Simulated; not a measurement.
# Hg2I2, a composed functional: a self-consistent calculation at fixed positions

Program: an electronic-structure code (development build), plane waves with its own PAW datasets. The cell is a known structure type with other elements put in, at an estimated volume. It was generated, and needn't be a real material.

## Input

Lengths are in Å, energies in eV and positions fractional. Keys for the starting density, mixing and convergence are left out.

```yaml
crystal:
  lattice:
    - [0.0, 4.979685, 0.0]
    - [4.979685, 0.0, 0.0]
    - [2.489842, 2.489842, -5.943495]
  atoms:
    - { symbol: Hg, position: [0.116, 0.116, 0.768] }
    - { symbol: Hg, position: [0.884, 0.884, 0.232] }
    - { symbol: I, position: [0.347, 0.347, 0.306] }
    - { symbol: I, position: [0.653, 0.653, 0.694] }
kpoints:
  mp_grid: { grid: [4, 4, 3], shift: [0.0, 0.0, 0.5] }
magnetization:
  spin_polarized: false
scf:
  occupations: { method: gaussian, width: 0.011 }
  lower_state_search: "off"
hamiltonian:
  pseudopotentials: { kind: paw }
  xc: { exchange: r2scan, correlation: pbe }
basis:
  ecutwfc: 500
```

## Result

- Free energy: -42708.4051 eV per cell, -10677.1013 eV per atom (its zero depends on the PAW datasets)
- Energy extrapolated to zero smearing: -42708.4051 eV per cell
- Valence electrons: 74
- k-points at the start of the run: 17
- Spin: not polarised

Electrons near each atom are the smooth valence density's integral over a sphere (radii in Å: Hg 1.40, I 1.40). The spheres may overlap, only waves up to 11 Å⁻¹ are summed, and the values aren't ionic charges.

| Atom | Electrons |
|---|---|
| Hg 1 | 18.48 |
| Hg 2 | 18.48 |
| I 3 | 15.08 |
| I 4 | 15.08 |

Long-wave Fourier components of the smooth valence density, as its integral over the cell times exp(-iG·r), in electrons:

| h k l | d, Å | Re | Im |
|---|---|---|---|
| 0 0 1 | 5.944 | -6.11 | 0.00 |
| 0 1 0 | 4.593 | 8.76 | 0.00 |
| 1 0 0 | 4.593 | 8.76 | 0.00 |
| 0 1 1 | 4.593 | 8.76 | 0.00 |
| 1 0 1 | 4.593 | 8.76 | 0.00 |
| 1 1 1 | 3.521 | 50.9 | 0.00 |
| 1 -1 0 | 3.521 | 50.9 | 0.00 |
| 0 1 2 | 3.101 | 5.44 | 0.00 |
| 0 1 -1 | 3.101 | 5.44 | 0.00 |
| 1 0 2 | 3.101 | 5.44 | 0.00 |
| 1 0 -1 | 3.101 | 5.44 | 0.00 |
| 1 1 0 | 3.029 | -4.12 | 0.00 |
| 1 1 2 | 3.029 | -4.12 | 0.00 |
| 1 -1 1 | 3.029 | -4.12 | 0.00 |

This state isn't known to be the ground state.
